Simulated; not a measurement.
# As2O6Ca6B2, PBEsol: a self-consistent calculation at fixed positions

Program: an electronic-structure code (development build), plane waves with its own PAW datasets. The cell is a known structure type with other elements put in, at an estimated volume, with no exact symmetry. It was generated, and needn't be a real material.

## Input

Lengths are in Å, energies in eV and positions fractional. Keys for the starting density, mixing and convergence are left out.

```yaml
crystal:
  lattice:
    - [5.10358192, -0.01549579, 0.01133927]
    - [-2.56521051, 4.44153924, 0.00421999]
    - [0.02790895, 0.02810741, 12.54678475]
  atoms:
    - { symbol: As, position: [0.001943, 0.992476, 0.000337] }
    - { symbol: As, position: [0.001876, 0.983621, 0.506324] }
    - { symbol: O, position: [0.531068, 0.042226, 0.24775] }
    - { symbol: O, position: [0.483973, 0.525074, 0.749005] }
    - { symbol: O, position: [0.947931, 0.471783, 0.250733] }
    - { symbol: O, position: [0.483146, 0.955307, 0.749827] }
    - { symbol: O, position: [0.53103, 0.478983, 0.248704] }
    - { symbol: O, position: [0.061739, 0.522364, 0.749861] }
    - { symbol: Ca, position: [0.338719, 0.682497, 0.098818] }
    - { symbol: Ca, position: [0.662878, 0.338614, 0.599578] }
    - { symbol: Ca, position: [0.340375, 0.683378, 0.398467] }
    - { symbol: Ca, position: [0.667127, 0.326403, 0.899736] }
    - { symbol: B, position: [0.339142, 0.66968, 0.750344] }
    - { symbol: B, position: [0.654903, 0.324248, 0.245396] }
    - { symbol: Ca, position: [0.020274, 0.997167, 0.251494] }
    - { symbol: Ca, position: [0.991497, 0.991538, 0.746157] }
kpoints:
  mp_grid: { grid: [4, 4, 2], shift: [0.0, 0.5, 0.0] }
magnetization:
  spin_polarized: false
scf:
  occupations: { method: fermi_dirac }
  lower_state_search: "off"
hamiltonian:
  pseudopotentials: { kind: paw }
  xc: pbesol
basis:
  ecutwfc: 420
```

## Result

- Free energy: -24078.8396 eV per cell, -1504.9275 eV per atom (its zero depends on the PAW datasets)
- Energy extrapolated to zero smearing: -24078.8396 eV per cell
- Valence electrons: 132
- k-points at the start of the run: 16
- Spin: not polarised

Electrons near each atom are the smooth valence density's integral over a sphere (radii in Å: As 1.40, O 0.95, Ca 1.40, B 1.15). The spheres may overlap, only waves up to 11 Å⁻¹ are summed, and the values aren't ionic charges.

| Atom | Electrons |
|---|---|
| As 1 | 14.02 |
| As 2 | 14.04 |
| O 3 | 5.98 |
| O 4 | 5.94 |
| O 5 | 5.93 |
| O 6 | 5.96 |
| O 7 | 5.99 |
| O 8 | 6.00 |
| Ca 9 | 8.38 |
| Ca 10 | 8.39 |
| Ca 11 | 8.37 |
| Ca 12 | 8.37 |
| B 13 | 7.13 |
| B 14 | 7.06 |
| Ca 15 | 8.47 |
| Ca 16 | 8.48 |

Long-wave Fourier components of the smooth valence density, as its integral over the cell times exp(-iG·r), in electrons:

| h k l | d, Å | Re | Im |
|---|---|---|---|
| 0 0 1 | 12.547 | -0.08 | 0.54 |
| 0 0 2 | 6.273 | -18.3 | -1.72 |
| 1 -1 0 | 4.435 | 11.4 | -3.03 |
| 0 1 0 | 4.434 | 13.6 | 3.04 |
| 1 0 0 | 4.412 | 11.1 | 0.00 |
| 0 1 1 | 4.186 | 5.43 | -1.23 |
| 1 -1 1 | 4.184 | 2.74 | 2.28 |
| 0 0 3 | 4.182 | 0.73 | 1.38 |
| 1 -1 -1 | 4.179 | -4.32 | -0.32 |
| 0 1 -1 | 4.175 | -4.99 | -0.58 |
| 1 0 1 | 4.170 | -5.75 | 0.49 |
| 1 0 -1 | 4.154 | 5.31 | -0.46 |
| 0 1 2 | 3.628 | 18.1 | 0.66 |
| 1 -1 2 | 3.624 | 16.8 | -3.60 |

This state isn't known to be the ground state.
